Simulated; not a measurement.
# La2S2F2, PBE: a self-consistent calculation at fixed positions

Program: an electronic-structure code (development build), plane waves with its own PAW datasets. The cell is strained, with displaced atoms. It was generated, and needn't be a real material.

## Input

Lengths are in Å, energies in eV and positions fractional. Keys for the starting density, mixing and convergence are left out.

```yaml
crystal:
  lattice:
    - [3.997862, 0.000292, 0.024829]
    - [0.000292, 3.90604, -0.036942]
    - [0.043005, -0.063986, 6.925121]
  atoms:
    - { symbol: La, position: [0.272177, 0.188124, 0.241775] }
    - { symbol: La, position: [0.758974, 0.691569, 0.759098] }
    - { symbol: S, position: [0.244847, 0.208895, 0.662095] }
    - { symbol: S, position: [0.783318, 0.758711, 0.339016] }
    - { symbol: F, position: [0.739591, 0.235338, 0.006747] }
    - { symbol: F, position: [0.29252, 0.759067, 0.022639] }
kpoints:
  mp_grid: { grid: [5, 5, 3], shift: [0.0, 0.5, 0.0] }
magnetization:
  spin_polarized: false
scf:
  occupations: { method: fermi_dirac }
  lower_state_search: "off"
hamiltonian:
  pseudopotentials: { kind: paw }
  xc: pbe
basis:
  ecutwfc: 420
```

## Result

- Free energy: -15933.2939 eV per cell, -2655.5490 eV per atom (its zero depends on the PAW datasets)
- Energy extrapolated to zero smearing: -15933.2938 eV per cell
- Valence electrons: 48
- k-points at the start of the run: 38
- Spin: not polarised

Electrons near each atom are the smooth valence density's integral over a sphere (radii in Å: La 1.40, S 1.32, F 0.96). The spheres may overlap, only waves up to 11 Å⁻¹ are summed, and the values aren't ionic charges.

| Atom | Electrons |
|---|---|
| La 1 | 8.28 |
| La 2 | 8.18 |
| S 3 | 5.49 |
| S 4 | 5.52 |
| F 5 | 6.72 |
| F 6 | 6.74 |

Long-wave Fourier components of the smooth valence density, as its integral over the cell times exp(-iG·r), in electrons:

| h k l | d, Å | Re | Im |
|---|---|---|---|
| 0 0 1 | 6.924 | 8.74 | -1.27 |
| 1 0 0 | 3.998 | -1.57 | 0.16 |
| 0 1 0 | 3.905 | 2.24 | 0.15 |
| 1 0 1 | 3.481 | -7.22 | 1.00 |
| 0 0 2 | 3.462 | -1.44 | -2.05 |
| 1 0 -1 | 3.443 | 2.38 | -0.41 |
| 0 1 -1 | 3.429 | 3.32 | 3.05 |
| 0 1 1 | 3.375 | -2.60 | -3.20 |
| 1 1 0 | 2.794 | -1.18 | -2.85 |
| 1 -1 0 | 2.793 | 0.54 | -2.87 |
| 1 0 2 | 2.633 | -6.91 | 1.20 |
| 0 1 -2 | 2.615 | 3.59 | 0.53 |
| 1 -1 1 | 2.610 | -11.8 | 2.42 |
| 1 0 -2 | 2.601 | 3.58 | -0.38 |

This state isn't known to be the ground state.
